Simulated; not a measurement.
# GaHGeCaAuTe2, PBEsol: a self-consistent calculation at fixed positions

Program: an electronic-structure code (development build), plane waves with its own PAW datasets. The cell is a stack of two films. It was generated, and needn't be a real material.

## Input

Lengths are in Å, energies in eV and positions fractional. Keys for the starting density, mixing and convergence are left out.

```yaml
crystal:
  lattice:
    - [4.3434, 0.094684, 0.03409]
    - [-0.109101, -4.995173, 0.012926]
    - [0.062618, -0.020606, 7.769825]
  atoms:
    - { symbol: Ga, position: [0.710367, 0.793261, 0.365744] }
    - { symbol: H, position: [0.699053, 0.150162, 0.358544] }
    - { symbol: Ge, position: [0.198792, 0.645342, 0.230968] }
    - { symbol: Ca, position: [0.67484, 0.235676, 0.069143] }
    - { symbol: Au, position: [0.923134, 0.145181, 0.566385] }
    - { symbol: Te, position: [0.405386, 0.84222, 0.747899] }
    - { symbol: Te, position: [0.873688, 0.379965, 0.842478] }
kpoints:
  mp_grid: { grid: [4, 4, 3], shift: [0.5, 0.5, 0.5] }
magnetization:
  spin_polarized: false
scf:
  occupations: { method: fermi_dirac }
hamiltonian:
  pseudopotentials: { kind: paw }
  xc: pbesol
basis:
  ecutwfc: 420
```

## Result

- Free energy: -36610.7191 eV per cell, -5230.1027 eV per atom (its zero depends on the PAW datasets)
- Energy extrapolated to zero smearing: -36610.6555 eV per cell
- Valence electrons: 89
- k-points at the start of the run: 24
- Spin: not polarised

Electrons near each atom are the smooth valence density's integral over a sphere (radii in Å: Ga 1.40, H 0.66, Ge 1.40, Ca 1.40, Au 1.40, Te 1.40). The spheres may overlap, only waves up to 11 Å⁻¹ are summed, and the values aren't ionic charges.

| Atom | Electrons |
|---|---|
| Ga 1 | 12.13 |
| H 2 | 0.63 |
| Ge 3 | 12.76 |
| Ca 4 | 9.20 |
| Au 5 | 17.97 |
| Te 6 | 13.95 |
| Te 7 | 14.63 |

Long-wave Fourier components of the smooth valence density, as its integral over the cell times exp(-iG·r), in electrons:

| h k l | d, Å | Re | Im |
|---|---|---|---|
| 0 0 1 | 7.769 | -7.29 | 7.31 |
| 0 1 0 | 4.992 | 4.11 | 1.23 |
| 1 0 0 | 4.340 | 9.14 | 15.4 |
| 0 1 1 | 4.210 | -0.90 | 1.30 |
| 0 1 -1 | 4.189 | -30.0 | -12.7 |
| 0 0 2 | 3.885 | -13.9 | 2.92 |
| 1 0 1 | 3.815 | -10.3 | -1.96 |
| 1 0 -1 | 3.763 | -4.37 | -6.38 |
| 1 -1 0 | 3.348 | -25.2 | 22.1 |
| 1 1 0 | 3.207 | 12.8 | -12.7 |
| 1 -1 1 | 3.084 | -20.3 | -25.7 |
| 0 1 2 | 3.074 | -3.34 | -31.9 |
| 1 -1 -1 | 3.065 | -15.7 | -5.64 |
| 0 1 -2 | 3.057 | 19.5 | -15.8 |

This state isn't known to be the ground state.
